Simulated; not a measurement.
# Mg2Co4, a composed functional: a self-consistent calculation at fixed positions

Program: an electronic-structure code (development build), plane waves with its own PAW datasets. The cell is a known structure type with other elements put in, at an estimated volume. It was generated, and needn't be a real material.

## Input

Lengths are in Å, energies in eV and positions fractional. Keys for the starting density, mixing and convergence are left out.

```yaml
crystal:
  lattice:
    - [-2.780743, 2.780743, 2.312659]
    - [2.780743, -2.780743, 2.312659]
    - [2.780743, 2.780743, -2.312659]
  atoms:
    - { symbol: Mg, position: [0.25, 0.25, 0.0] }
    - { symbol: Mg, position: [0.75, 0.75, 0.0] }
    - { symbol: Co, position: [0.6661, 0.1661, 0.8322] }
    - { symbol: Co, position: [0.1661, 0.3339, 0.5] }
    - { symbol: Co, position: [0.3339, 0.8339, 0.1678] }
    - { symbol: Co, position: [0.8339, 0.6661, 0.5] }
kpoints:
  mp_grid: { grid: [3, 3, 3], shift: [0, 0, 0] }
magnetization:
  spin_polarized: false
scf:
  occupations: { method: fermi_dirac, width: 0.0352 }
hamiltonian:
  pseudopotentials: { kind: paw }
  xc: { preset: r2scan0, exx: 0.258 }
basis:
  ecutwfc: 500
```

## Result

The hybrid ran on the mesh above. Its free energy and density were then corrected to a 5×5×5 mesh, by adding the change that an r2SCAN run showed between the two meshes.

- Free energy: -24355.8329 eV per cell, -4059.3055 eV per atom (its zero depends on the PAW datasets)
- Valence electrons: 88
- k-points at the start of the run: 6
- Spin: not polarised

Electrons near each atom are the smooth valence density's integral over a sphere (radii in Å: Mg 1.40, Co 1.39). The spheres may overlap, only waves up to 11 Å⁻¹ are summed, and the values aren't ionic charges.

| Atom | Electrons |
|---|---|
| Mg 1 | 9.98 |
| Mg 2 | 9.98 |
| Co 3 | 16.65 |
| Co 4 | 16.65 |
| Co 5 | 16.65 |
| Co 6 | 16.65 |

Long-wave Fourier components of the smooth valence density, as its integral over the cell times exp(-iG·r), in electrons:

| h k l | d, Å | Re | Im |
|---|---|---|---|
| 0 0 1 | 3.933 | 1.69 | 0.00 |
| 1 -1 0 | 3.933 | 1.69 | 0.00 |
| 1 -1 1 | 2.781 | -10.3 | 0.00 |
| 1 -1 -1 | 2.781 | -10.3 | 0.00 |
| 1 1 -1 | 2.313 | 30.7 | 0.00 |
| 0 1 1 | 2.191 | 31.0 | 0.00 |
| 0 1 -2 | 2.191 | -31.0 | 0.00 |
| 1 0 1 | 2.191 | -31.0 | 0.00 |
| 1 0 -2 | 2.191 | 31.0 | 0.00 |
| 1 -2 0 | 2.191 | -31.0 | 0.00 |
| 1 -2 1 | 2.191 | 31.0 | 0.00 |
| 2 -1 0 | 2.191 | 31.0 | 0.00 |
| 2 -1 -1 | 2.191 | -31.0 | 0.00 |
| 0 2 -1 | 1.994 | -21.1 | 0.00 |

This state isn't known to be the ground state.
